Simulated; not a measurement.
# Cu2As2Mg2Sc3RuSi4, r2SCAN: a self-consistent calculation at fixed positions

Program: an electronic-structure code (development build), plane waves with its own PAW datasets. The cell is a stack of two films. It was generated, and needn't be a real material.

## Input

Lengths are in Å, energies in eV and positions fractional. Keys for the starting density, mixing and convergence are left out.

```yaml
crystal:
  lattice:
    - [5.487809, 0.009615, 0.00111]
    - [0.006541, 3.728511, -0.001685]
    - [0.002247, -0.005013, 11.125756]
  atoms:
    - { symbol: Cu, position: [0.888937, 0.9662, 0.104244] }
    - { symbol: Cu, position: [0.871026, 0.468542, 0.297466] }
    - { symbol: As, position: [0.535175, 0.426675, 0.104278] }
    - { symbol: As, position: [0.186975, 0.922756, 0.305427] }
    - { symbol: Mg, position: [0.136928, 0.451806, 0.106363] }
    - { symbol: Mg, position: [0.592055, 0.923766, 0.291224] }
    - { symbol: Sc, position: [0.263729, 0.631065, 0.512888] }
    - { symbol: Sc, position: [0.242905, 0.132427, 0.835196] }
    - { symbol: Sc, position: [0.804431, 0.664548, 0.702545] }
    - { symbol: Ru, position: [0.822372, 0.148014, 0.520322] }
    - { symbol: Si, position: [0.44705, 0.126441, 0.63342] }
    - { symbol: Si, position: [0.135543, 0.136201, 0.653111] }
    - { symbol: Si, position: [0.629275, 0.641235, 0.902475] }
    - { symbol: Si, position: [0.976622, 0.657652, 0.890844] }
kpoints:
  mp_grid: { grid: [4, 5, 2], shift: [0.5, 0.5, 0.0] }
magnetization:
  spin_polarized: false
scf:
  occupations: { method: fermi_dirac }
  lower_state_search: "off"
hamiltonian:
  pseudopotentials: { kind: paw }
  xc: r2scan
basis:
  ecutwfc: 500
```

## Result

- Free energy: -41705.0418 eV per cell, -2978.9316 eV per atom (its zero depends on the PAW datasets)
- Energy extrapolated to zero smearing: -41704.9349 eV per cell
- Valence electrons: 153
- k-points at the start of the run: 20
- Spin: not polarised

Electrons near each atom are the smooth valence density's integral over a sphere (radii in Å: Cu 1.40, As 1.40, Mg 1.40, Sc 1.40, Ru 1.40, Si 1.40). The spheres may overlap, only waves up to 11 Å⁻¹ are summed, and the values aren't ionic charges.

| Atom | Electrons |
|---|---|
| Cu 1 | 18.64 |
| Cu 2 | 18.70 |
| As 3 | 14.29 |
| As 4 | 14.32 |
| Mg 5 | 9.55 |
| Mg 6 | 9.43 |
| Sc 7 | 9.83 |
| Sc 8 | 10.18 |
| Sc 9 | 10.01 |
| Ru 10 | 15.22 |
| Si 11 | 4.48 |
| Si 12 | 5.00 |
| Si 13 | 3.80 |
| Si 14 | 4.20 |

Long-wave Fourier components of the smooth valence density, as its integral over the cell times exp(-iG·r), in electrons:

| h k l | d, Å | Re | Im |
|---|---|---|---|
| 0 0 1 | 11.126 | -1.23 | -34.8 |
| 0 0 2 | 5.563 | -11.7 | -17.7 |
| 1 0 0 | 5.488 | 24.8 | 14.8 |
| 1 0 1 | 4.922 | 6.55 | -10.2 |
| 1 0 -1 | 4.921 | -12.3 | 7.23 |
| 1 0 2 | 3.908 | 9.71 | -2.68 |
| 1 0 -2 | 3.906 | -17.0 | -0.49 |
| 0 1 0 | 3.728 | 2.75 | -0.90 |
| 0 0 3 | 3.709 | -3.68 | -4.49 |
| 0 1 -1 | 3.536 | -5.88 | -4.18 |
| 0 1 1 | 3.534 | -0.53 | -0.33 |
| 0 1 -2 | 3.099 | 4.74 | -13.7 |
| 0 1 2 | 3.096 | -3.84 | -5.14 |
| 1 1 0 | 3.089 | 7.32 | -1.53 |

This state isn't known to be the ground state.
